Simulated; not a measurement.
# Sc4Ni6Sb4, a composed functional: a self-consistent calculation at fixed positions

Program: an electronic-structure code (development build), plane waves with its own PAW datasets. The cell is a known structure type with other elements put in, at an estimated volume. It was generated, and needn't be a real material.

## Input

Lengths are in Å, energies in eV and positions fractional. Keys for the starting density, mixing and convergence are left out.

```yaml
crystal:
  lattice:
    - [6.539136, 0.0, 0.0]
    - [0.0, 8.940534, 0.0]
    - [0.0, 0.0, 4.153291]
  atoms:
    - { symbol: Sc, position: [0.391, 0.16984, 0.0] }
    - { symbol: Sc, position: [0.609, 0.83016, 0.0] }
    - { symbol: Sc, position: [0.891, 0.33016, 0.0] }
    - { symbol: Sc, position: [0.109, 0.66984, 0.0] }
    - { symbol: Ni, position: [0.19141, 0.41333, 0.5] }
    - { symbol: Ni, position: [0.80859, 0.58667, 0.5] }
    - { symbol: Ni, position: [0.69141, 0.08667, 0.5] }
    - { symbol: Ni, position: [0.30859, 0.91333, 0.5] }
    - { symbol: Ni, position: [0.0, 0.0, 0.0] }
    - { symbol: Ni, position: [0.5, 0.5, 0.0] }
    - { symbol: Sb, position: [0.0753, 0.1501, 0.5] }
    - { symbol: Sb, position: [0.9247, 0.8499, 0.5] }
    - { symbol: Sb, position: [0.5753, 0.3499, 0.5] }
    - { symbol: Sb, position: [0.4247, 0.6501, 0.5] }
kpoints:
  mp_grid: { grid: [3, 2, 4], shift: [0.5, 0.5, 0.5] }
magnetization:
  spin_polarized: false
scf:
  occupations: { method: fermi_dirac }
  lower_state_search: "off"
hamiltonian:
  pseudopotentials: { kind: paw }
  xc: { exchange: slater, correlation: none }
basis:
  ecutwfc: 420
```

## Result

- Free energy: -67226.6620 eV per cell, -4801.9044 eV per atom (its zero depends on the PAW datasets)
- Energy extrapolated to zero smearing: -67226.5175 eV per cell
- Valence electrons: 212
- k-points at the start of the run: 4
- Spin: not polarised

Electrons near each atom are the smooth valence density's integral over a sphere (radii in Å: Sc 1.40, Ni 1.38, Sb 1.40). The spheres may overlap, only waves up to 11 Å⁻¹ are summed, and the values aren't ionic charges.

| Atom | Electrons |
|---|---|
| Sc 1 | 9.53 |
| Sc 2 | 9.53 |
| Sc 3 | 9.53 |
| Sc 4 | 9.53 |
| Ni 5 | 17.66 |
| Ni 6 | 17.66 |
| Ni 7 | 17.66 |
| Ni 8 | 17.66 |
| Ni 9 | 17.85 |
| Ni 10 | 17.85 |
| Sb 11 | 13.56 |
| Sb 12 | 13.56 |
| Sb 13 | 13.56 |
| Sb 14 | 13.56 |

Long-wave Fourier components of the smooth valence density, as its integral over the cell times exp(-iG·r), in electrons:

| h k l | d, Å | Re | Im |
|---|---|---|---|
| 1 1 0 | 5.278 | 24.9 | 0.00 |
| 1 -1 0 | 5.278 | 24.9 | 0.00 |
| 0 2 0 | 4.470 | 28.8 | 0.00 |
| 0 0 1 | 4.153 | -43.3 | 0.00 |
| 1 2 0 | 3.690 | 15.6 | 0.00 |
| 1 -2 0 | 3.690 | -15.6 | 0.00 |
| 2 0 0 | 3.270 | 13.9 | 0.00 |
| 1 1 1 | 3.264 | 16.0 | 0.00 |
| 1 1 -1 | 3.264 | 16.0 | 0.00 |
| 1 -1 1 | 3.264 | 16.0 | 0.00 |
| 1 -1 -1 | 3.264 | 16.0 | 0.00 |
| 2 1 0 | 3.071 | -20.9 | 0.00 |
| 2 -1 0 | 3.071 | 20.9 | 0.00 |
| 0 2 1 | 3.043 | -0.29 | 0.00 |

This state isn't known to be the ground state.
